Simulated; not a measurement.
# Ga4MoRbAlF4, a composed functional: a self-consistent calculation at fixed positions

Program: an electronic-structure code (development build), plane waves with its own PAW datasets. The cell is a stack of two films. It was generated, and needn't be a real material.

## Input

Lengths are in Å, energies in eV and positions fractional. Keys for the starting density, mixing and convergence are left out.

```yaml
crystal:
  lattice:
    - [3.87266, 0.010065, 0.028134]
    - [1.045597, 6.960219, 0.128674]
    - [0.052568, 0.121061, 7.324119]
  atoms:
    - { symbol: Ga, position: [0.01891, 0.26271, 0.284533] }
    - { symbol: Ga, position: [0.320248, 0.691026, 0.163978] }
    - { symbol: Mo, position: [0.688556, 0.978618, 0.223947] }
    - { symbol: Ga, position: [0.90288, 0.563644, 0.350693] }
    - { symbol: Ga, position: [0.470453, 0.393871, 0.114451] }
    - { symbol: Rb, position: [0.606747, 0.675422, 0.839145] }
    - { symbol: Al, position: [0.104782, 0.172161, 0.630806] }
    - { symbol: F, position: [0.596743, 0.184608, 0.622012] }
    - { symbol: F, position: [0.115326, 0.175906, 0.839432] }
    - { symbol: F, position: [0.071605, 0.920012, 0.631286] }
    - { symbol: F, position: [0.124594, 0.465448, 0.633108] }
kpoints:
  mp_grid: { grid: [5, 3, 3], shift: [0.0, 0.0, 0.5] }
magnetization:
  spin_polarized: false
scf:
  occupations: { method: fermi_dirac }
  lower_state_search: "off"
hamiltonian:
  pseudopotentials: { kind: paw }
  xc: { exchange: r2scan, correlation: pbesol }
basis:
  ecutwfc: 500
```

## Result

- Free energy: -27227.6950 eV per cell, -2475.2450 eV per atom (its zero depends on the PAW datasets)
- Energy extrapolated to zero smearing: -27227.6099 eV per cell
- Valence electrons: 106
- k-points at the start of the run: 23
- Spin: not polarised

Electrons near each atom are the smooth valence density's integral over a sphere (radii in Å: Ga 1.40, Mo 1.40, Rb 1.40, Al 1.40, F 0.96). The spheres may overlap, only waves up to 11 Å⁻¹ are summed, and the values aren't ionic charges.

| Atom | Electrons |
|---|---|
| Ga 1 | 12.51 |
| Ga 2 | 12.49 |
| Mo 3 | 12.20 |
| Ga 4 | 12.19 |
| Ga 5 | 12.35 |
| Rb 6 | 7.56 |
| Al 7 | 4.58 |
| F 8 | 6.80 |
| F 9 | 6.89 |
| F 10 | 6.78 |
| F 11 | 6.73 |

Long-wave Fourier components of the smooth valence density, as its integral over the cell times exp(-iG·r), in electrons:

| h k l | d, Å | Re | Im |
|---|---|---|---|
| 0 0 1 | 7.320 | -0.23 | -23.6 |
| 0 1 0 | 6.955 | -10.8 | -7.45 |
| 0 1 1 | 5.130 | -0.35 | 13.7 |
| 0 1 -1 | 4.959 | -4.92 | -5.30 |
| 1 0 0 | 3.828 | 6.55 | -2.66 |
| 0 0 2 | 3.660 | -30.3 | -16.8 |
| 1 1 0 | 3.590 | -0.08 | 0.47 |
| 0 2 0 | 3.477 | -1.90 | -6.37 |
| 1 0 1 | 3.405 | -13.3 | -3.97 |
| 1 0 -1 | 3.380 | -25.7 | -7.46 |
| 0 1 2 | 3.285 | -4.09 | -0.68 |
| 1 1 1 | 3.257 | 14.9 | -1.70 |
| 0 1 -2 | 3.195 | -3.62 | 4.00 |
| 1 1 -1 | 3.191 | 8.99 | -2.49 |

This state isn't known to be the ground state.
